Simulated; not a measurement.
# F6TiK2, PBE +U: a self-consistent calculation at fixed positions

Program: an electronic-structure code (development build), plane waves with its own PAW datasets. The cell matches entry 2310962 of the Crystallography Open Database, at 1.013 times its volume per atom.

## Input

Lengths are in Å, energies in eV and positions fractional. Keys for the starting density, mixing and convergence are left out.

```yaml
crystal:
  lattice:
    - [5.73982407, 0.0, 0.0]
    - [-2.86991204, 4.9708383, 0.0]
    - [0.0, 0.0, 4.67622413]
  atoms:
    - { symbol: F, position: [0.156, 0.844, 0.244] }
    - { symbol: F, position: [0.156, 0.312, 0.244] }
    - { symbol: F, position: [0.688, 0.844, 0.244] }
    - { symbol: F, position: [0.844, 0.156, 0.756] }
    - { symbol: F, position: [0.312, 0.156, 0.756] }
    - { symbol: F, position: [0.844, 0.688, 0.756] }
    - { symbol: Ti, position: [0.0, 0.0, 0.0] }
    - { symbol: K, position: [0.3333, 0.6667, 0.7] }
    - { symbol: K, position: [0.6667, 0.3333, 0.3] }
kpoints:
  mp_grid: { grid: [4, 4, 4], shift: [0.0, 0.0, 0.0] }
magnetization:
  spin_polarized: true
scf:
  occupations: { method: fermi_dirac }
hamiltonian:
  pseudopotentials: { kind: paw }
  xc: pbe
  hubbard:
    projectors: all-electron-ortho-atomic
    sites: [{ species: Ti, l: d, u_eff: 3.5 }]
    double_counting: amf
basis:
  ecutwfc: 420
```

## Result

- Free energy: -10437.9180 eV per cell, -1159.7687 eV per atom (its zero depends on the PAW datasets)
- Energy extrapolated to zero smearing: -10437.9180 eV per cell
- Valence electrons: 72
- k-points at the start of the run: 24
- Spin: collinear, with every site's spin moment under 0.01 μB

Electrons near each atom are the smooth valence density's integral over a sphere (radii in Å: F 0.96, Ti 1.40, K 1.40). The spheres may overlap, only waves up to 11 Å⁻¹ are summed, and the values aren't ionic charges.

| Atom | Electrons |
|---|---|
| F 1 | 6.70 |
| F 2 | 6.70 |
| F 3 | 6.70 |
| F 4 | 6.70 |
| F 5 | 6.70 |
| F 6 | 6.70 |
| Ti 7 | 11.88 |
| K 8 | 7.82 |
| K 9 | 7.82 |

Eigenvalues of the Hubbard occupation matrices (spin up; spin down):

- Ti 7 3d: 0.17 0.17 0.17 0.27 0.27; 0.17 0.17 0.17 0.27 0.27

Long-wave Fourier components of the smooth valence density, as its integral over the cell times exp(-iG·r), in electrons:

| h k l | d, Å | Re | Im |
|---|---|---|---|
| 1 0 0 | 4.971 | 12.0 | 0.00 |
| 0 1 0 | 4.971 | 12.0 | 0.00 |
| 1 -1 0 | 4.971 | 12.0 | 0.00 |
| 0 0 1 | 4.676 | 6.37 | 0.00 |
| 1 0 1 | 3.406 | 10.4 | 0.00 |
| 1 0 -1 | 3.406 | 9.08 | 0.00 |
| 0 1 1 | 3.406 | 9.08 | 0.00 |
| 0 1 -1 | 3.406 | 10.4 | 0.00 |
| 1 -1 1 | 3.406 | 9.09 | 0.00 |
| 1 -1 -1 | 3.406 | 10.4 | 0.00 |
| 1 1 0 | 2.870 | 6.25 | 0.00 |
| 2 -1 0 | 2.870 | 6.25 | 0.00 |
| 1 -2 0 | 2.870 | 6.25 | 0.00 |
| 2 0 0 | 2.485 | -12.4 | 0.00 |

This state isn't known to be the ground state.
